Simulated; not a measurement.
# NH3, PBE0: a self-consistent calculation at fixed positions

Program: an electronic-structure code (development build), plane waves with its own PAW datasets. The system is an isolated atom, molecule or cluster in a periodic box.

## Input

Lengths are in Å, energies in eV and positions fractional. Keys for the starting density, mixing and convergence are left out.

```yaml
crystal:
  lattice:
    - [9.692998, 0.0, 0.0]
    - [0.0, 10.416361, 0.0]
    - [0.0, 0.0, 10.452094]
  atoms:
    - { symbol: "N", position: [0.537313348, 0.475659391, 0.518826072] }
    - { symbol: H, position: [0.524262889, 0.435096189, 0.429083506] }
    - { symbol: H, position: [0.462686652, 0.430555468, 0.570916494] }
    - { symbol: H, position: [0.495962064, 0.569444532, 0.505571304] }
kpoints:
  mp_grid: { grid: [1, 1, 1], shift: [0, 0, 0] }
magnetization:
  spin_polarized: false
scf:
  occupations: { method: methfessel_paxton, width: 0.0137 }
hamiltonian:
  pseudopotentials: { kind: paw }
  xc: pbe0
basis:
  ecutwfc: 420
```

## Result

- Free energy: -432.6576 eV per cell, -108.1644 eV per atom (its zero depends on the PAW datasets)
- Valence electrons: 8
- k-points at the start of the run: 1
- Spin: not polarised

Electrons near each atom are the smooth valence density's integral over a sphere (radii in Å: N 1.02, H 0.66). The spheres may overlap, only waves up to 11 Å⁻¹ are summed, and the values aren't ionic charges.

| Atom | Electrons |
|---|---|
| N 1 | 5.38 |
| H 2 | 0.94 |
| H 3 | 0.97 |
| H 4 | 0.89 |

Long-wave Fourier components of the smooth valence density, as its integral over the cell times exp(-iG·r), in electrons:

| h k l | d, Å | Re | Im |
|---|---|---|---|
| 0 0 1 | 10.452 | -7.52 | 0.68 |
| 0 1 0 | 10.416 | -7.45 | -1.12 |
| 1 0 0 | 9.693 | -7.43 | 1.20 |
| 0 1 1 | 7.378 | 7.10 | 0.39 |
| 0 1 -1 | 7.378 | 6.91 | 1.66 |
| 1 0 1 | 7.107 | 6.93 | -1.76 |
| 1 0 -1 | 7.107 | 7.05 | -0.53 |
| 1 1 0 | 7.096 | 7.09 | -0.10 |
| 1 -1 0 | 7.096 | 6.75 | -2.18 |
| 1 1 1 | 5.871 | -6.70 | 0.70 |
| 1 1 -1 | 5.871 | -6.66 | -0.42 |
| 1 -1 1 | 5.871 | -6.20 | 2.63 |
| 1 -1 -1 | 5.871 | -6.50 | 1.44 |
| 0 0 2 | 5.226 | 6.26 | -1.19 |

This state isn't known to be the ground state.
